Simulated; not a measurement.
# Ba2CuWO6, a composed functional: a self-consistent calculation at fixed positions

Program: an electronic-structure code (development build), plane waves with its own PAW datasets. The cell is a slab in vacuum. It was generated, and needn't be a real material.

## Input

Lengths are in Å, energies in eV and positions fractional. Keys for the starting density, mixing and convergence are left out.

```yaml
crystal:
  lattice:
    - [5.438047, 0.0, 0.0]
    - [2.691576, 5.085021, 0.0]
    - [0.0, 0.0, 17.208951]
  atoms:
    - { symbol: Ba, position: [0.992414, 0.878887, 0.233689] }
    - { symbol: Ba, position: [0.641324, 0.593841, 0.10127] }
    - { symbol: Cu, position: [0.96069, 0.943247, 0.033108] }
    - { symbol: W, position: [0.313585, 0.245745, 0.167892] }
    - { symbol: O, position: [0.165725, 0.08752, 0.094007] }
    - { symbol: O, position: [0.655554, 0.104592, 0.10481] }
    - { symbol: O, position: [0.474819, 0.385084, 0.233171] }
    - { symbol: O, position: [0.997666, 0.371702, 0.223642] }
    - { symbol: O, position: [0.165627, 0.559279, 0.109168] }
    - { symbol: O, position: [0.482311, 0.926582, 0.226219] }
kpoints:
  mp_grid: { grid: [4, 4, 1], shift: [0.0, 0.5, 0.0] }
magnetization:
  spin_polarized: false
scf:
  occupations: { method: fermi_dirac }
  lower_state_search: "off"
hamiltonian:
  pseudopotentials: { kind: paw }
  xc: { exchange: r2scan, correlation: pbe }
basis:
  ecutwfc: 500
```

## Result

- Free energy: -32369.9031 eV per cell, -3236.9903 eV per atom (its zero depends on the PAW datasets)
- Energy extrapolated to zero smearing: -32369.8042 eV per cell
- Valence electrons: 89
- k-points at the start of the run: 8
- Spin: not polarised

Electrons near each atom are the smooth valence density's integral over a sphere (radii in Å: Ba 1.40, Cu 1.40, W 1.40, O 0.95). The spheres may overlap, only waves up to 11 Å⁻¹ are summed, and the values aren't ionic charges.

| Atom | Electrons |
|---|---|
| Ba 1 | 7.37 |
| Ba 2 | 7.38 |
| Cu 3 | 18.45 |
| W 4 | 13.95 |
| O 5 | 5.74 |
| O 6 | 5.75 |
| O 7 | 5.75 |
| O 8 | 5.79 |
| O 9 | 5.79 |
| O 10 | 5.75 |

Long-wave Fourier components of the smooth valence density, as its integral over the cell times exp(-iG·r), in electrons:

| h k l | d, Å | Re | Im |
|---|---|---|---|
| 0 0 1 | 17.209 | 50.6 | -59.7 |
| 0 0 2 | 8.604 | -7.88 | -50.0 |
| 0 0 3 | 5.736 | -14.6 | -10.2 |
| 0 1 0 | 5.085 | 16.3 | -6.21 |
| 0 1 1 | 4.877 | 6.05 | -4.21 |
| 0 1 -1 | 4.877 | 23.9 | 3.54 |
| 1 0 0 | 4.806 | 11.5 | -6.63 |
| 1 1 0 | 4.785 | 3.51 | 14.1 |
| 1 0 1 | 4.629 | 4.70 | -0.63 |
| 1 0 -1 | 4.629 | 21.4 | -1.42 |
| 1 1 1 | 4.610 | 15.1 | 16.1 |
| 1 1 -1 | 4.610 | 1.42 | 4.04 |
| 0 1 2 | 4.378 | 6.06 | 4.93 |
| 0 1 -2 | 4.378 | 20.5 | 16.2 |

This state isn't known to be the ground state.
